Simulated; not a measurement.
# S4ZnIn2, PBE: a self-consistent calculation at fixed positions

Program: an electronic-structure code (development build), plane waves with its own PAW datasets. The cell matches entry 8103710 of the Crystallography Open Database, at 0.998 times its volume per atom.

## Input

Lengths are in Å, energies in eV and positions fractional. Keys for the starting density, mixing and convergence are left out.

```yaml
crystal:
  lattice:
    - [3.848004, 0.0, 0.0]
    - [-1.924002, 3.332471, 0.0]
    - [-1.924002, 1.110824, 12.346925]
  atoms:
    - { symbol: S, position: [0.459, 0.541, 0.377] }
    - { symbol: S, position: [0.294, 0.706, 0.882] }
    - { symbol: S, position: [0.872, 0.128, 0.616] }
    - { symbol: S, position: [0.04, 0.96, 0.12] }
    - { symbol: Zn, position: [0.396, 0.604, 0.188] }
    - { symbol: In, position: [0.166, 0.834, 0.498] }
    - { symbol: In, position: [0.937, 0.063, 0.811] }
kpoints:
  mp_grid: { grid: [5, 5, 2], shift: [0.5, 0.5, 0.5] }
magnetization:
  spin_polarized: false
scf:
  occupations: { method: fermi_dirac }
  lower_state_search: "off"
hamiltonian:
  pseudopotentials: { kind: paw }
  xc: pbe
total_charge: 2
basis:
  ecutwfc: 420
```

## Result

- Free energy: -18138.1928 eV per cell, -2591.1704 eV per atom (its zero depends on the PAW datasets)
- Energy extrapolated to zero smearing: -18138.0882 eV per cell
- Valence electrons: 60
- k-points at the start of the run: 15
- Spin: not polarised

Electrons near each atom are the smooth valence density's integral over a sphere (radii in Å: S 1.32, Zn 1.40, In 1.40). The spheres may overlap, only waves up to 11 Å⁻¹ are summed, and the values aren't ionic charges.

| Atom | Electrons |
|---|---|
| S 1 | 5.08 |
| S 2 | 5.31 |
| S 3 | 5.19 |
| S 4 | 5.00 |
| Zn 5 | 11.21 |
| In 6 | 11.23 |
| In 7 | 11.57 |

Long-wave Fourier components of the smooth valence density, as its integral over the cell times exp(-iG·r), in electrons:

| h k l | d, Å | Re | Im |
|---|---|---|---|
| 0 0 1 | 12.347 | -3.32 | 0.36 |
| 0 0 2 | 6.173 | -3.12 | 0.40 |
| 0 0 3 | 4.116 | -26.6 | 0.07 |
| 0 1 0 | 3.319 | 5.85 | 11.5 |
| 1 -1 -1 | 3.319 | 5.85 | 11.5 |
| 1 0 0 | 3.319 | 5.85 | -11.5 |
| 1 -1 0 | 3.280 | 6.38 | 11.7 |
| 0 1 1 | 3.280 | 6.38 | 11.8 |
| 1 0 -1 | 3.280 | 6.38 | -11.8 |
| 0 1 -1 | 3.136 | -10.1 | -16.1 |
| 1 -1 -2 | 3.136 | -10.1 | -16.1 |
| 1 0 1 | 3.136 | -10.1 | 16.1 |
| 0 0 4 | 3.087 | -2.58 | 0.81 |
| 0 1 2 | 3.039 | 4.68 | 7.12 |

This state isn't known to be the ground state.
